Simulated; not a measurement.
# Mg2CaSb2, a composed functional: a self-consistent calculation at fixed positions

Program: an electronic-structure code (development build), plane waves with its own PAW datasets. The cell is a crystal's, with a point defect. It was generated, and needn't be a real material.

## Input

Lengths are in Å, energies in eV and positions fractional. Keys for the starting density, mixing and convergence are left out.

```yaml
crystal:
  lattice:
    - [4.64981, 0.025697, 0.049204]
    - [-2.302651, 3.906488, -0.029791]
    - [0.080036, -0.009746, 7.374924]
  atoms:
    - { symbol: Mg, position: [0.011503, 0.000942, 0.004926] }
    - { symbol: Mg, position: [0.347633, 0.683319, 0.637764] }
    - { symbol: Ca, position: [0.672736, 0.348227, 0.361541] }
    - { symbol: Sb, position: [0.314921, 0.657, 0.249233] }
    - { symbol: Sb, position: [0.661212, 0.334583, 0.754251] }
kpoints:
  mp_grid: { grid: [3, 3, 1], shift: [0, 0, 0] }
magnetization:
  spin_polarized: false
scf:
  occupations: { method: fermi_dirac }
hamiltonian:
  pseudopotentials: { kind: paw }
  xc:
    exchange: pbe
    correlation: pbe
    exx: { coeff: 0.365, omega: 0.224 }
basis:
  ecutwfc: 420
```

## Result

The hybrid ran on the mesh above. Its free energy and density were then corrected to a 5×5×3 mesh, by adding the change that a PBE run showed between the two meshes.

- Free energy: -18650.4385 eV per cell, -3730.0877 eV per atom (its zero depends on the PAW datasets)
- Valence electrons: 60
- k-points at the start of the run: 5
- Spin: not polarised

Electrons near each atom are the smooth valence density's integral over a sphere (radii in Å: Mg 1.40, Ca 1.40, Sb 1.40). The spheres may overlap, only waves up to 11 Å⁻¹ are summed, and the values aren't ionic charges.

| Atom | Electrons |
|---|---|
| Mg 1 | 8.60 |
| Mg 2 | 8.99 |
| Ca 3 | 8.67 |
| Sb 4 | 13.40 |
| Sb 5 | 13.31 |

Long-wave Fourier components of the smooth valence density, as the integral over the cell of the density times exp(-iG·r), in electrons:

| h k l | d, Å | Re | Im |
|---|---|---|---|
| 0 0 1 | 7.374 | -2.05 | -0.04 |
| 1 0 0 | 4.018 | -10.2 | -1.75 |
| 1 -1 0 | 3.979 | -10.4 | -0.39 |
| 0 1 0 | 3.919 | -10.8 | 1.30 |
| 0 0 2 | 3.687 | -15.7 | -1.22 |
| 1 0 1 | 3.554 | 3.04 | -2.63 |
| 1 -1 1 | 3.531 | 19.9 | -1.43 |
| 1 0 -1 | 3.503 | 20.9 | 2.71 |
| 1 -1 -1 | 3.473 | 3.50 | -1.11 |
| 0 1 -1 | 3.465 | 3.72 | -2.04 |
| 0 1 1 | 3.457 | 19.4 | -0.73 |
| 1 0 2 | 2.740 | 4.87 | 1.05 |
| 1 -1 2 | 2.731 | 26.5 | 0.27 |
| 1 0 -2 | 2.694 | 25.3 | -0.63 |

This state isn't known to be the ground state.
